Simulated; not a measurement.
# Rh3, BLYP: a self-consistent calculation at fixed positions

Program: an electronic-structure code (development build), plane waves with its own PAW datasets. The cell is a crystal's, with a point defect. It was generated, and needn't be a real material.

## Input

Lengths are in Å, energies in eV and positions fractional. Keys for the starting density, mixing and convergence are left out.

```yaml
crystal:
  lattice:
    - [4.002953, 0.061976, 0.045742]
    - [0.061976, 3.879125, 0.025204]
    - [0.045742, 0.025204, 3.952631]
  atoms:
    - { symbol: Rh, position: [0.01381, 0.484407, 0.520637] }
    - { symbol: Rh, position: [0.468359, 0.99443, 0.475932] }
    - { symbol: Rh, position: [0.530356, 0.524803, 0.062836] }
kpoints:
  mp_grid: { grid: [5, 5, 5], shift: [0.0, 0.0, 0.5] }
magnetization:
  spin_polarized: false
scf:
  occupations: { method: fermi_dirac }
  lower_state_search: "off"
hamiltonian:
  pseudopotentials: { kind: paw }
  xc: blyp
basis:
  ecutwfc: 420
```

## Result

- Free energy: -19249.4682 eV per cell, -6416.4894 eV per atom (its zero depends on the PAW datasets)
- Energy extrapolated to zero smearing: -19249.3557 eV per cell
- Valence electrons: 51
- k-points at the start of the run: 63
- Spin: not polarised

Electrons near each atom are the smooth valence density's integral over a sphere (radii in Å: Rh 1.40). The spheres may overlap, only waves up to 11 Å⁻¹ are summed, and the values aren't ionic charges.

| Atom | Electrons |
|---|---|
| Rh 1 | 16.00 |
| Rh 2 | 16.08 |
| Rh 3 | 16.05 |

Long-wave Fourier components of the smooth valence density, as its integral over the cell times exp(-iG·r), in electrons:

| h k l | d, Å | Re | Im |
|---|---|---|---|
| 1 0 0 | 4.001 | -12.4 | -1.23 |
| 0 0 1 | 3.952 | -13.5 | -5.25 |
| 0 1 0 | 3.877 | -12.4 | 1.18 |
| 1 0 1 | 2.844 | -8.82 | 11.3 |
| 1 1 0 | 2.829 | -10.4 | -5.91 |
| 0 1 1 | 2.785 | -8.30 | 3.09 |
| 1 0 -1 | 2.780 | -9.72 | -2.00 |
| 0 1 -1 | 2.751 | -9.71 | 1.01 |
| 1 -1 0 | 2.742 | -9.51 | -0.12 |
| 1 1 1 | 2.328 | 21.9 | -3.43 |
| 1 1 -1 | 2.273 | 23.9 | 2.15 |
| 1 -1 1 | 2.260 | 22.3 | -3.28 |
| 1 -1 -1 | 2.245 | 23.1 | 2.43 |
| 2 0 0 | 2.000 | 19.0 | -1.08 |

This state isn't known to be the ground state.
